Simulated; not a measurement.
# STh, PBE: a self-consistent calculation at fixed positions

Program: an electronic-structure code (development build), plane waves with its own PAW datasets. The cell is a known structure type with other elements put in, then strained and with its atoms displaced. It was generated, and needn't be a real material.

## Input

Lengths are in Å, energies in eV and positions fractional. Keys for the starting density, mixing and convergence are left out.

```yaml
crystal:
  lattice:
    - [-0.000401, 2.895378, 2.972877]
    - [2.891855, 0.014088, 2.958388]
    - [2.88101, 2.870044, 0.024933]
  atoms:
    - { symbol: S, position: [0.574664, 0.482211, 0.474311] }
    - { symbol: Th, position: [0.061111, 0.004132, 0.926125] }
kpoints:
  mp_grid: { grid: [5, 5, 5], shift: [0.5, 0.5, 0.5] }
magnetization:
  spin_polarized: false
scf:
  occupations: { method: fermi_dirac }
  lower_state_search: "off"
hamiltonian:
  pseudopotentials: { kind: paw }
  xc: pbe
basis:
  ecutwfc: 420
```

## Result

- Free energy: -14139.2655 eV per cell, -7069.6327 eV per atom (its zero depends on the PAW datasets)
- Energy extrapolated to zero smearing: -14139.2396 eV per cell
- Valence electrons: 18
- k-points at the start of the run: 63
- Spin: not polarised

Electrons near each atom are the smooth valence density's integral over a sphere (radii in Å: S 1.32, Th 1.40). The spheres may overlap, only waves up to 11 Å⁻¹ are summed, and the values aren't ionic charges.

| Atom | Electrons |
|---|---|
| S 1 | 5.54 |
| Th 2 | 8.60 |

Long-wave Fourier components of the smooth valence density, as its integral over the cell times exp(-iG·r), in electrons:

| h k l | d, Å | Re | Im |
|---|---|---|---|
| 1 0 0 | 3.369 | 1.59 | -0.34 |
| 1 1 1 | 3.368 | 1.64 | 0.90 |
| 0 1 0 | 3.347 | 1.58 | -0.49 |
| 0 0 1 | 3.330 | 1.09 | 1.61 |
| 1 1 0 | 2.953 | 5.79 | -2.37 |
| 0 1 1 | 2.887 | 5.50 | 2.14 |
| 1 0 1 | 2.876 | 5.74 | -0.45 |
| 2 1 1 | 2.074 | 1.95 | -1.02 |
| 1 2 1 | 2.068 | 2.21 | -0.05 |
| 1 0 -1 | 2.061 | 1.59 | -1.48 |
| 0 1 -1 | 2.046 | 1.96 | -0.59 |
| 1 -1 0 | 2.041 | 1.83 | -0.91 |
| 1 1 2 | 2.033 | 1.87 | 0.51 |
| 2 2 1 | 1.780 | 0.16 | 0.06 |

This state isn't known to be the ground state.
